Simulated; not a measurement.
# Te2Zn2, PBEsol: a self-consistent calculation at fixed positions

Program: an electronic-structure code (development build), plane waves with its own PAW datasets. The cell is strained, with displaced atoms. It was generated, and needn't be a real material.

## Input

Lengths are in Å, energies in eV and positions fractional. Keys for the starting density, mixing and convergence are left out.

```yaml
crystal:
  lattice:
    - [-3.079107, 0.033658, 2.980997]
    - [2.974871, -0.014315, 2.876761]
    - [-0.047974, 5.938492, 0.019343]
  atoms:
    - { symbol: Te, position: [0.023495, 0.021787, 0.996468] }
    - { symbol: Te, position: [0.51257, 0.446783, 0.525036] }
    - { symbol: Zn, position: [0.975082, 0.926239, 0.489079] }
    - { symbol: Zn, position: [0.526111, 0.471924, 0.979264] }
kpoints:
  mp_grid: { grid: [4, 4, 3], shift: [0.5, 0.5, 0.5] }
magnetization:
  spin_polarized: false
scf:
  occupations: { method: cold, width: 0.1736 }
  lower_state_search: "off"
hamiltonian:
  pseudopotentials: { kind: paw }
  xc: pbesol
basis:
  ecutwfc: 420
```

## Result

- Free energy: -20365.0560 eV per cell, -5091.2640 eV per atom (its zero depends on the PAW datasets)
- Energy extrapolated to zero smearing: -20365.0539 eV per cell
- Valence electrons: 56
- k-points at the start of the run: 24
- Spin: not polarised

Electrons near each atom are the smooth valence density's integral over a sphere (radii in Å: Te 1.40, Zn 1.40). The spheres may overlap, only waves up to 11 Å⁻¹ are summed, and the values aren't ionic charges.

| Atom | Electrons |
|---|---|
| Te 1 | 14.04 |
| Te 2 | 14.08 |
| Zn 3 | 10.94 |
| Zn 4 | 11.00 |

Long-wave Fourier components of the smooth valence density, as the integral over the cell of the density times exp(-iG·r), in electrons:

| h k l | d, Å | Re | Im |
|---|---|---|---|
| 0 0 1 | 5.938 | 0.10 | 3.11 |
| 1 0 0 | 4.283 | -0.07 | 2.33 |
| 0 1 0 | 4.136 | -0.33 | -2.84 |
| 1 0 1 | 3.500 | 2.97 | -5.57 |
| 1 0 -1 | 3.448 | 3.26 | 0.87 |
| 0 1 -1 | 3.404 | 2.26 | -0.60 |
| 0 1 1 | 3.384 | 4.27 | -6.64 |
| 1 -1 0 | 3.025 | 34.0 | -9.24 |
| 0 0 2 | 2.969 | 34.4 | 0.86 |
| 1 1 0 | 2.928 | 32.6 | 4.68 |
| 1 -1 1 | 2.713 | 1.40 | 4.93 |
| 1 -1 -1 | 2.679 | -0.06 | 1.10 |
| 1 1 1 | 2.632 | 1.46 | -6.72 |
| 1 1 -1 | 2.619 | 1.41 | -10.8 |

This state isn't known to be the ground state.
